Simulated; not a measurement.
# S8Y4K2Cu2, a composed functional: a self-consistent calculation at fixed positions

Program: an electronic-structure code (development build), plane waves with its own PAW datasets. The cell matches entry 1533259 of the Crystallography Open Database, at 1.008 times its volume per atom.

## Input

Lengths are in Å, energies in eV and positions fractional. Keys for the starting density, mixing and convergence are left out.

```yaml
crystal:
  lattice:
    - [3.958042, 0.0, 0.0]
    - [1.979021, -6.690319, 0.0]
    - [0.0, 0.0, -13.704501]
  atoms:
    - { symbol: S, position: [0.26425, 0.4715, 0.38935] }
    - { symbol: S, position: [0.73575, 0.5285, 0.88935] }
    - { symbol: S, position: [0.73575, 0.5285, 0.61065] }
    - { symbol: S, position: [0.26425, 0.4715, 0.11065] }
    - { symbol: "Y", position: [0.36578, 0.26844, 0.93685] }
    - { symbol: "Y", position: [0.63422, 0.73156, 0.43685] }
    - { symbol: "Y", position: [0.63422, 0.73156, 0.06315] }
    - { symbol: "Y", position: [0.36578, 0.26844, 0.56315] }
    - { symbol: S, position: [0.0, 0.0, 0.0] }
    - { symbol: S, position: [0.0, 0.0, 0.5] }
    - { symbol: K, position: [0.11015, 0.7797, 0.75] }
    - { symbol: K, position: [0.88985, 0.2203, 0.25] }
    - { symbol: S, position: [0.43252, 0.13496, 0.75] }
    - { symbol: S, position: [0.56748, 0.86504, 0.25] }
    - { symbol: Cu, position: [0.83744, 0.32512, 0.75] }
    - { symbol: Cu, position: [0.16256, 0.67488, 0.25] }
kpoints:
  mp_grid: { grid: [5, 3, 2], shift: [0.0, 0.5, 0.5] }
magnetization:
  spin_polarized: false
scf:
  occupations: { method: fermi_dirac }
  lower_state_search: "off"
hamiltonian:
  pseudopotentials: { kind: paw }
  xc: { exchange: rpw86, correlation: pbe }
basis:
  ecutwfc: 420
```

## Result

- Free energy: -39324.6205 eV per cell, -2457.7888 eV per atom (its zero depends on the PAW datasets)
- Energy extrapolated to zero smearing: -39324.6194 eV per cell
- Valence electrons: 148
- k-points at the start of the run: 8
- Spin: not polarised

Electrons near each atom are the smooth valence density's integral over a sphere (radii in Å: S 1.32, Y 1.40, K 1.40, Cu 1.40). The spheres may overlap, only waves up to 11 Å⁻¹ are summed, and the values aren't ionic charges.

| Atom | Electrons |
|---|---|
| S 1 | 5.48 |
| S 2 | 5.48 |
| S 3 | 5.48 |
| S 4 | 5.48 |
| Y 5 | 8.85 |
| Y 6 | 8.85 |
| Y 7 | 8.85 |
| Y 8 | 8.85 |
| S 9 | 5.40 |
| S 10 | 5.40 |
| K 11 | 7.86 |
| K 12 | 7.86 |
| S 13 | 5.48 |
| S 14 | 5.48 |
| Cu 15 | 18.72 |
| Cu 16 | 18.72 |

Long-wave Fourier components of the smooth valence density, as its integral over the cell times exp(-iG·r), in electrons:

| h k l | d, Å | Re | Im |
|---|---|---|---|
| 0 0 2 | 6.852 | -22.0 | 0.00 |
| 0 1 0 | 6.690 | -20.7 | 0.00 |
| 0 1 1 | 6.012 | 35.2 | 0.00 |
| 0 1 -1 | 6.012 | -35.2 | 0.00 |
| 0 1 2 | 4.787 | 10.1 | 0.00 |
| 0 1 -2 | 4.787 | 10.1 | 0.00 |
| 1 0 0 | 3.796 | 7.96 | 0.00 |
| 1 1 0 | 3.796 | 7.96 | 0.00 |
| 0 1 3 | 3.773 | -0.23 | 0.00 |
| 0 1 -3 | 3.773 | 0.23 | 0.00 |
| 1 0 1 | 3.658 | -18.1 | 0.00 |
| 1 0 -1 | 3.658 | 18.1 | 0.00 |
| 1 1 1 | 3.658 | 18.1 | 0.00 |
| 1 1 -1 | 3.658 | -18.1 | 0.00 |

This state isn't known to be the ground state.
